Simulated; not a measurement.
# O3CoPr, PBE: a self-consistent calculation at fixed positions

Program: an electronic-structure code (development build), plane waves with its own PAW datasets. The cell is a known structure type with other elements put in, at an estimated volume. It was generated, and needn't be a real material.

## Input

Lengths are in Å, energies in eV and positions fractional. Keys for the starting density, mixing and convergence are left out.

```yaml
crystal:
  lattice:
    - [3.758825, 0.0, 0.0]
    - [0.0, 3.758825, 0.0]
    - [0.0, 0.0, 3.758825]
  atoms:
    - { symbol: O, position: [0.5, 0.5, 0.0] }
    - { symbol: O, position: [0.0, 0.5, 0.5] }
    - { symbol: O, position: [0.5, 0.0, 0.5] }
    - { symbol: Co, position: [0.5, 0.5, 0.5] }
    - { symbol: Pr, position: [0.0, 0.0, 0.0] }
kpoints:
  mp_grid: { grid: [5, 5, 5], shift: [0.0, 0.0, 0.0] }
magnetization:
  spin_polarized: false
scf:
  occupations: { method: fermi_dirac }
  lower_state_search: "off"
hamiltonian:
  pseudopotentials: { kind: paw }
  xc: pbe
basis:
  ecutwfc: 420
```

## Result

- Free energy: -13765.7013 eV per cell, -2753.1403 eV per atom (its zero depends on the PAW datasets)
- Energy extrapolated to zero smearing: -13765.4740 eV per cell
- Valence electrons: 48
- k-points at the start of the run: 10
- Spin: not polarised

Electrons near each atom are the smooth valence density's integral over a sphere (radii in Å: O 0.95, Co 1.39, Pr 1.40). The spheres may overlap, only waves up to 11 Å⁻¹ are summed, and the values aren't ionic charges.

| Atom | Electrons |
|---|---|
| O 1 | 5.71 |
| O 2 | 5.71 |
| O 3 | 5.71 |
| Co 4 | 18.29 |
| Pr 5 | 10.31 |

Long-wave Fourier components of the smooth valence density, as the integral over the cell of the density times exp(-iG·r), in electrons:

| h k l | d, Å | Re | Im |
|---|---|---|---|
| 0 0 1 | 3.759 | -11.5 | 0.00 |
| 0 1 0 | 3.759 | -11.5 | 0.00 |
| 1 0 0 | 3.759 | -11.5 | 0.00 |
| 0 1 1 | 2.658 | 12.2 | 0.00 |
| 0 1 -1 | 2.658 | 12.2 | 0.00 |
| 1 0 1 | 2.658 | 12.2 | 0.00 |
| 1 0 -1 | 2.658 | 12.2 | 0.00 |
| 1 1 0 | 2.658 | 12.2 | 0.00 |
| 1 -1 0 | 2.658 | 12.2 | 0.00 |
| 1 1 1 | 2.170 | 2.87 | 0.00 |
| 1 1 -1 | 2.170 | 2.87 | 0.00 |
| 1 -1 1 | 2.170 | 2.87 | 0.00 |
| 1 -1 -1 | 2.170 | 2.87 | 0.00 |
| 0 0 2 | 1.879 | 19.2 | 0.00 |

This state isn't known to be the ground state. Spin polarisation was switched off, and a magnetic state may lie much lower.
